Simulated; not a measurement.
# NCs2, PBE: a self-consistent calculation at fixed positions

Program: an electronic-structure code (development build), plane waves with its own PAW datasets. The cell is a crystal's, with a point defect. It was generated, and needn't be a real material.

## Input

Lengths are in Å, energies in eV and positions fractional. Keys for the starting density, mixing and convergence are left out.

```yaml
crystal:
  lattice:
    - [4.265639, 0.070939, -4.196891]
    - [0.02236, 4.456491, -0.048578]
    - [4.473284, -0.026218, 4.404535]
  atoms:
    - { symbol: "N", position: [0.992369, 0.509831, 0.511006] }
    - { symbol: Cs, position: [0.998954, 0.956996, 0.002998] }
    - { symbol: Cs, position: [0.494418, 0.970771, 0.509888] }
kpoints:
  mp_grid: { grid: [3, 4, 3], shift: [0.0, 0.0, 0.5] }
magnetization:
  spin_polarized: false
scf:
  occupations: { method: fermi_dirac }
  lower_state_search: "off"
hamiltonian:
  pseudopotentials: { kind: paw }
  xc: pbe
basis:
  ecutwfc: 420
```

## Result

- Free energy: -11722.2172 eV per cell, -3907.4057 eV per atom (its zero depends on the PAW datasets)
- Energy extrapolated to zero smearing: -11722.1182 eV per cell
- Valence electrons: 23
- k-points at the start of the run: 19
- Spin: not polarised

Electrons near each atom are the smooth valence density's integral over a sphere (radii in Å: N 1.02, Cs 1.40). The spheres may overlap, only waves up to 11 Å⁻¹ are summed, and the values aren't ionic charges.

| Atom | Electrons |
|---|---|
| N 1 | 4.25 |
| Cs 2 | 6.67 |
| Cs 3 | 6.67 |

Long-wave Fourier components of the smooth valence density, as its integral over the cell times exp(-iG·r), in electrons:

| h k l | d, Å | Re | Im |
|---|---|---|---|
| 0 0 1 | 6.277 | -5.06 | 0.64 |
| 1 0 0 | 5.982 | 5.01 | 0.05 |
| 0 1 0 | 4.455 | 5.60 | 2.60 |
| 1 0 1 | 4.365 | 5.85 | -0.11 |
| 1 0 -1 | 4.296 | 5.74 | 0.12 |
| 0 1 -1 | 3.648 | 3.88 | 0.20 |
| 0 1 1 | 3.619 | 3.77 | 0.01 |
| 1 1 0 | 3.614 | -3.96 | 0.28 |
| 1 -1 0 | 3.534 | -3.91 | -0.88 |
| 0 0 2 | 3.138 | 9.87 | -1.00 |
| 1 1 1 | 3.135 | 9.85 | 1.04 |
| 1 1 -1 | 3.128 | 9.70 | 2.04 |
| 1 -1 1 | 3.101 | 9.64 | -1.42 |
| 1 -1 -1 | 3.058 | 9.47 | -0.41 |

This state isn't known to be the ground state.
